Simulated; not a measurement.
# SbLi2Au, HSE06: a self-consistent calculation at fixed positions

Program: an electronic-structure code (development build), plane waves with its own PAW datasets. The cell is a known structure type with other elements put in, at an estimated volume. It was generated, and needn't be a real material.

## Input

Lengths are in Å, energies in eV and positions fractional. Keys for the starting density, mixing and convergence are left out.

```yaml
crystal:
  lattice:
    - [0.0, 3.308456, 3.308456]
    - [3.308456, 0.0, 3.308456]
    - [3.308456, 3.308456, 0.0]
  atoms:
    - { symbol: Sb, position: [0.0, 0.0, 0.0] }
    - { symbol: Li, position: [0.5, 0.5, 0.5] }
    - { symbol: Li, position: [0.25, 0.25, 0.25] }
    - { symbol: Au, position: [0.75, 0.75, 0.75] }
kpoints:
  mp_grid: { grid: [3, 3, 3], shift: [0, 0, 0] }
magnetization:
  spin_polarized: false
scf:
  occupations: { method: fermi_dirac }
hamiltonian:
  pseudopotentials: { kind: paw }
  xc: hse06
basis:
  ecutwfc: 420
```

## Result

The hybrid ran on the mesh above. Its free energy and density were then corrected to a 5×5×5 mesh, by adding the change that a PBE run showed between the two meshes.

- Free energy: -20052.7270 eV per cell, -5013.1817 eV per atom (its zero depends on the PAW datasets)
- Valence electrons: 40
- k-points at the start of the run: 4
- Spin: not polarised

Electrons near each atom are the smooth valence density's integral over a sphere (radii in Å: Sb 1.40, Li 1.40, Au 1.40). The spheres may overlap, only waves up to 11 Å⁻¹ are summed, and the values aren't ionic charges.

| Atom | Electrons |
|---|---|
| Sb 1 | 13.15 |
| Li 2 | 2.60 |
| Li 3 | 2.64 |
| Au 4 | 17.86 |

Long-wave Fourier components of the smooth valence density, as its integral over the cell times exp(-iG·r), in electrons:

| h k l | d, Å | Re | Im |
|---|---|---|---|
| 0 0 1 | 3.820 | 8.50 | 11.9 |
| 0 1 0 | 3.820 | 8.50 | 11.9 |
| 1 0 0 | 3.820 | 8.50 | 11.9 |
| 1 1 1 | 3.820 | 8.50 | -11.9 |
| 0 1 1 | 3.308 | -3.11 | 0.00 |
| 1 0 1 | 3.308 | -3.11 | 0.00 |
| 1 1 0 | 3.308 | -3.11 | 0.00 |
| 0 1 -1 | 2.339 | 19.0 | 0.00 |
| 1 0 -1 | 2.339 | 19.0 | 0.00 |
| 1 1 2 | 2.339 | 19.0 | 0.00 |
| 1 2 1 | 2.339 | 19.0 | 0.00 |
| 1 -1 0 | 2.339 | 19.0 | 0.00 |
| 2 1 1 | 2.339 | 19.0 | 0.00 |
| 0 1 2 | 1.995 | 4.32 | -5.50 |

This state isn't known to be the ground state.
